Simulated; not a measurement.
# Mo8N8, PBEsol: a self-consistent calculation at fixed positions

Program: an electronic-structure code (development build), plane waves with its own PAW datasets. The cell is a slab in vacuum. It was generated, and needn't be a real material.

## Input

Lengths are in Å, energies in eV and positions fractional. Keys for the starting density, mixing and convergence are left out.

```yaml
crystal:
  lattice:
    - [5.822542, 0.0, 0.0]
    - [2.898733, 7.403836, 0.0]
    - [0.0, 0.0, 16.7723]
  atoms:
    - { symbol: Mo, position: [0.803635, 0.896977, 0.164654] }
    - { symbol: Mo, position: [0.912346, 0.649109, 0.056049] }
    - { symbol: Mo, position: [0.44444, 0.141209, 0.057831] }
    - { symbol: Mo, position: [0.450576, 0.634116, 0.050863] }
    - { symbol: Mo, position: [0.910696, 0.148558, 0.053483] }
    - { symbol: Mo, position: [0.293512, 0.395496, 0.166549] }
    - { symbol: Mo, position: [0.293884, 0.882696, 0.172141] }
    - { symbol: Mo, position: [0.820001, 0.400164, 0.168538] }
    - { symbol: "N", position: [0.570627, 0.351618, 0.076579] }
    - { symbol: "N", position: [0.267185, 0.919741, 0.032202] }
    - { symbol: "N", position: [0.654982, 0.692943, 0.145694] }
    - { symbol: "N", position: [0.077648, 0.333274, 0.070691] }
    - { symbol: "N", position: [0.156754, 0.694081, 0.139883] }
    - { symbol: "N", position: [0.942411, 0.115587, 0.18183] }
    - { symbol: "N", position: [0.789209, 0.921957, 0.040278] }
    - { symbol: "N", position: [0.435382, 0.106999, 0.18423] }
kpoints:
  mp_grid: { grid: [4, 3, 1], shift: [0.5, 0.0, 0.0] }
magnetization:
  spin_polarized: false
scf:
  occupations: { method: fermi_dirac }
  lower_state_search: "off"
hamiltonian:
  pseudopotentials: { kind: paw }
  xc: pbesol
basis:
  ecutwfc: 420
```

## Result

- Free energy: -42199.5885 eV per cell, -2637.4743 eV per atom (its zero depends on the PAW datasets)
- Energy extrapolated to zero smearing: -42199.3210 eV per cell
- Valence electrons: 152
- k-points at the start of the run: 6
- Spin: not polarised

Electrons near each atom are the smooth valence density's integral over a sphere (radii in Å: Mo 1.40, N 1.02). The spheres may overlap, only waves up to 11 Å⁻¹ are summed, and the values aren't ionic charges.

| Atom | Electrons |
|---|---|
| Mo 1 | 12.94 |
| Mo 2 | 12.93 |
| Mo 3 | 12.90 |
| Mo 4 | 12.76 |
| Mo 5 | 12.92 |
| Mo 6 | 12.72 |
| Mo 7 | 12.78 |
| Mo 8 | 12.75 |
| N 9 | 4.97 |
| N 10 | 4.63 |
| N 11 | 4.97 |
| N 12 | 4.90 |
| N 13 | 4.96 |
| N 14 | 4.77 |
| N 15 | 4.88 |
| N 16 | 4.75 |

Long-wave Fourier components of the smooth valence density, as the integral over the cell of the density times exp(-iG·r), in electrons:

| h k l | d, Å | Re | Im |
|---|---|---|---|
| 0 0 1 | 16.772 | 107 | -89.4 |
| 0 0 2 | 8.386 | 19.1 | -104 |
| 0 1 0 | 7.404 | 6.01 | 0.01 |
| 0 1 1 | 6.773 | 2.74 | -2.37 |
| 0 1 -1 | 6.773 | 4.22 | 3.63 |
| 0 0 3 | 5.591 | -30.4 | -54.1 |
| 0 1 2 | 5.550 | -0.19 | 0.12 |
| 0 1 -2 | 5.550 | 0.14 | 1.90 |
| 1 0 0 | 5.422 | 0.83 | 3.32 |
| 1 1 0 | 5.416 | 0.23 | -0.34 |
| 1 0 1 | 5.159 | 0.61 | 2.35 |
| 1 0 -1 | 5.159 | -0.77 | 5.07 |
| 1 1 1 | 5.154 | 0.43 | 1.12 |
| 1 1 -1 | 5.154 | 0.79 | -0.44 |

This state isn't known to be the ground state.
